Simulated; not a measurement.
# Pb2Ti2O6, PBE: a self-consistent calculation at fixed positions

Program: an electronic-structure code (development build), plane waves with its own PAW datasets. The cell is strained, with displaced atoms. It was generated, and needn't be a real material.

## Input

Lengths are in Å, energies in eV and positions fractional. Keys for the starting density, mixing and convergence are left out.

```yaml
crystal:
  lattice:
    - [3.943669, 0.000322, -4.158992]
    - [-0.001199, 3.934155, -0.001442]
    - [3.9385, -0.00272, 4.154089]
  atoms:
    - { symbol: Pb, position: [0.992829, 0.028282, 0.005483] }
    - { symbol: Pb, position: [0.49588, 0.993722, 0.49478] }
    - { symbol: Ti, position: [0.469476, 0.502893, 0.028499] }
    - { symbol: Ti, position: [0.985938, 0.499112, 0.515749] }
    - { symbol: O, position: [0.192959, 0.509126, 0.296412] }
    - { symbol: O, position: [0.693629, 0.493296, 0.804398] }
    - { symbol: O, position: [0.435222, 0.004112, 0.060936] }
    - { symbol: O, position: [0.933528, 0.990166, 0.542161] }
    - { symbol: O, position: [0.187686, 0.496759, 0.809788] }
    - { symbol: O, position: [0.70023, 0.506128, 0.297896] }
kpoints:
  mp_grid: { grid: [3, 5, 3], shift: [0.5, 0.0, 0.0] }
magnetization:
  spin_polarized: false
scf:
  occupations: { method: fermi_dirac }
  lower_state_search: "off"
hamiltonian:
  pseudopotentials: { kind: paw }
  xc: pbe
basis:
  ecutwfc: 420
```

## Result

- Free energy: -32224.7607 eV per cell, -3222.4761 eV per atom (its zero depends on the PAW datasets)
- Energy extrapolated to zero smearing: -32224.7607 eV per cell
- Valence electrons: 88
- k-points at the start of the run: 23
- Spin: not polarised

Electrons near each atom are the smooth valence density's integral over a sphere (radii in Å: Pb 1.40, Ti 1.40, O 0.95). The spheres may overlap, only waves up to 11 Å⁻¹ are summed, and the values aren't ionic charges.

| Atom | Electrons |
|---|---|
| Pb 1 | 11.81 |
| Pb 2 | 11.82 |
| Ti 3 | 11.78 |
| Ti 4 | 11.91 |
| O 5 | 5.71 |
| O 6 | 5.63 |
| O 7 | 5.70 |
| O 8 | 5.68 |
| O 9 | 5.69 |
| O 10 | 5.69 |

Long-wave Fourier components of the smooth valence density, as the integral over the cell of the density times exp(-iG·r), in electrons:

| h k l | d, Å | Re | Im |
|---|---|---|---|
| 1 0 0 | 5.723 | 0.54 | -0.56 |
| 0 0 1 | 5.716 | 0.35 | -2.38 |
| 1 0 -1 | 4.157 | -5.17 | -11.1 |
| 1 0 1 | 3.941 | -8.62 | -0.54 |
| 0 1 0 | 3.934 | -8.82 | -0.80 |
| 0 1 -1 | 3.242 | -1.35 | -1.88 |
| 1 1 0 | 3.242 | -0.52 | -0.61 |
| 1 -1 0 | 3.242 | -0.73 | 2.23 |
| 0 1 1 | 3.239 | -0.19 | -2.46 |
| 2 0 0 | 2.862 | 20.1 | -0.11 |
| 1 1 -1 | 2.858 | 20.9 | -2.62 |
| 0 0 2 | 2.858 | 20.5 | 1.57 |
| 1 -1 -1 | 2.856 | 20.5 | -0.25 |
| 1 -1 1 | 2.785 | 18.5 | 1.12 |

This state isn't known to be the ground state.
